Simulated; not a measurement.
# S2Ag2Cu2, PBE +U with spin-orbit coupling: a self-consistent calculation at fixed positions

Program: an electronic-structure code (development build), plane waves with its own PAW datasets. The cell matches entry 8103391 of the Crystallography Open Database, at 0.985 times its volume per atom.

## Input

Lengths are in Å, energies in eV and positions fractional. Keys for the starting density, mixing and convergence are left out.

```yaml
crystal:
  lattice:
    - [2.020105, 3.313769, 0.0]
    - [2.020105, -3.313769, 0.0]
    - [0.0, 0.0, -7.951055]
  atoms:
    - { symbol: S, position: [0.8, 0.2, 0.75] }
    - { symbol: S, position: [0.2, 0.8, 0.25] }
    - { symbol: Ag, position: [0.0, 0.0, 0.0] }
    - { symbol: Ag, position: [0.0, 0.0, 0.5] }
    - { symbol: Cu, position: [0.46, 0.54, 0.75], spin: 1, spin_axis: [0.0, 0.0, -1.0] }
    - { symbol: Cu, position: [0.54, 0.46, 0.25], spin: 1, spin_axis: [0.0, 0.0, -1.0] }
kpoints:
  mp_grid: { grid: [5, 5, 3], shift: [0.0, 0.0, 0.5] }
magnetization:
  noncollinear: true
  spin_orbit: true
scf:
  occupations: { method: gaussian, width: 0.1414 }
hamiltonian:
  pseudopotentials: { kind: paw_fr }
  xc: pbe
  hubbard:
    projectors: all-electron-ortho-atomic
    sites: [{ species: Cu, l: d, u_eff: 2.02 }]
basis:
  ecutwfc: 420
```

## Result

- Free energy: -30241.1737 eV per cell, -5040.1956 eV per atom (its zero depends on the PAW datasets)
- Energy extrapolated to zero smearing: -30241.1737 eV per cell
- Valence electrons: 88
- k-points at the start of the run: 18
- Spin: spinor wavefunctions, with every site's spin moment under 0.01 μB

Electrons near each atom are the smooth valence density's integral over a sphere (radii in Å: S 1.32, Ag 1.40, Cu 1.40). The spheres may overlap, only waves up to 11 Å⁻¹ are summed, and the values aren't ionic charges.

| Atom | Electrons |
|---|---|
| S 1 | 5.58 |
| S 2 | 5.58 |
| Ag 3 | 18.08 |
| Ag 4 | 18.08 |
| Cu 5 | 18.76 |
| Cu 6 | 18.76 |

Eigenvalues of the Hubbard occupation matrices (spin and orbital together):

- Cu 5 3d: 0.97 0.97 0.98 0.98 0.98 0.98 0.99 0.99 0.99 0.99
- Cu 6 3d: 0.97 0.97 0.98 0.98 0.98 0.98 0.99 0.99 0.99 0.99

Long-wave Fourier components of the smooth valence density, as its integral over the cell times exp(-iG·r), in electrons:

| h k l | d, Å | Re | Im |
|---|---|---|---|
| 0 0 2 | 3.975 | -10.1 | 0.00 |
| 0 1 0 | 3.450 | -0.29 | 0.00 |
| 1 0 0 | 3.450 | -0.29 | 0.00 |
| 1 -1 0 | 3.314 | 48.7 | 0.00 |
| 0 1 1 | 3.165 | -2.02 | 0.00 |
| 0 1 -1 | 3.165 | 2.02 | 0.00 |
| 1 0 1 | 3.165 | 2.02 | 0.00 |
| 1 0 -1 | 3.165 | -2.02 | 0.00 |
| 1 -1 1 | 3.059 | -17.3 | 0.00 |
| 1 -1 -1 | 3.059 | 17.3 | 0.00 |
| 0 1 2 | 2.606 | 47.7 | 0.00 |
| 0 1 -2 | 2.606 | 47.7 | 0.00 |
| 1 0 2 | 2.606 | 47.7 | 0.00 |
| 1 0 -2 | 2.606 | 47.7 | 0.00 |

This state isn't known to be the ground state.
